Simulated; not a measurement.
# Se, PBE: a self-consistent calculation at fixed positions

Program: an electronic-structure code (development build), plane waves with its own PAW datasets. The system is an isolated atom, molecule or cluster in a periodic box.

## Input

Lengths are in Å, energies in eV and positions fractional. Keys for the starting density, mixing and convergence are left out.

```yaml
crystal:
  lattice:
    - [5.970326, 0.0, 0.0]
    - [0.0, 6.512574, 0.0]
    - [0.0, 0.0, 6.219748]
  atoms:
    - { symbol: Se, position: [0.227744, 0.874949, 0.300015] }
kpoints:
  mp_grid: { grid: [1, 1, 1], shift: [0.0, 0.0, 0.0] }
magnetization:
  spin_polarized: false
scf:
  occupations: { method: fermi_dirac }
  lower_state_search: "off"
hamiltonian:
  pseudopotentials: { kind: paw }
  xc: pbe
basis:
  ecutwfc: 420
```

## Result

- Free energy: -5465.8429 eV per cell, -5465.8429 eV per atom (its zero depends on the PAW datasets)
- Energy extrapolated to zero smearing: -5465.6520 eV per cell
- Valence electrons: 16
- k-points at the start of the run: 1
- Spin: not polarised

Electrons near each atom are the smooth valence density's integral over a sphere (radii in Å: Se 1.40). The spheres may overlap, only waves up to 11 Å⁻¹ are summed, and the values aren't ionic charges.

| Atom | Electrons |
|---|---|
| Se 1 | 14.48 |

Long-wave Fourier components of the smooth valence density, as its integral over the cell times exp(-iG·r), in electrons:

| h k l | d, Å | Re | Im |
|---|---|---|---|
| 0 1 0 | 6.513 | 10.2 | 10.2 |
| 0 0 1 | 6.220 | -4.44 | -13.7 |
| 1 0 0 | 5.970 | 1.99 | -14.1 |
| 0 1 1 | 4.498 | 5.97 | -11.7 |
| 0 1 -1 | 4.498 | -11.7 | 5.96 |
| 1 1 0 | 4.401 | 10.4 | -7.84 |
| 1 -1 0 | 4.401 | -7.85 | -10.4 |
| 1 0 1 | 4.307 | -12.7 | 2.24 |
| 1 0 -1 | 4.307 | 11.6 | 5.67 |
| 1 1 1 | 3.592 | -9.79 | -6.86 |
| 1 1 -1 | 3.592 | 3.88 | 11.3 |
| 1 -1 1 | 3.592 | -6.85 | 9.79 |
| 1 -1 -1 | 3.592 | 11.3 | -3.89 |
| 0 2 0 | 3.256 | -0.01 | 11.3 |

This state isn't known to be the ground state.
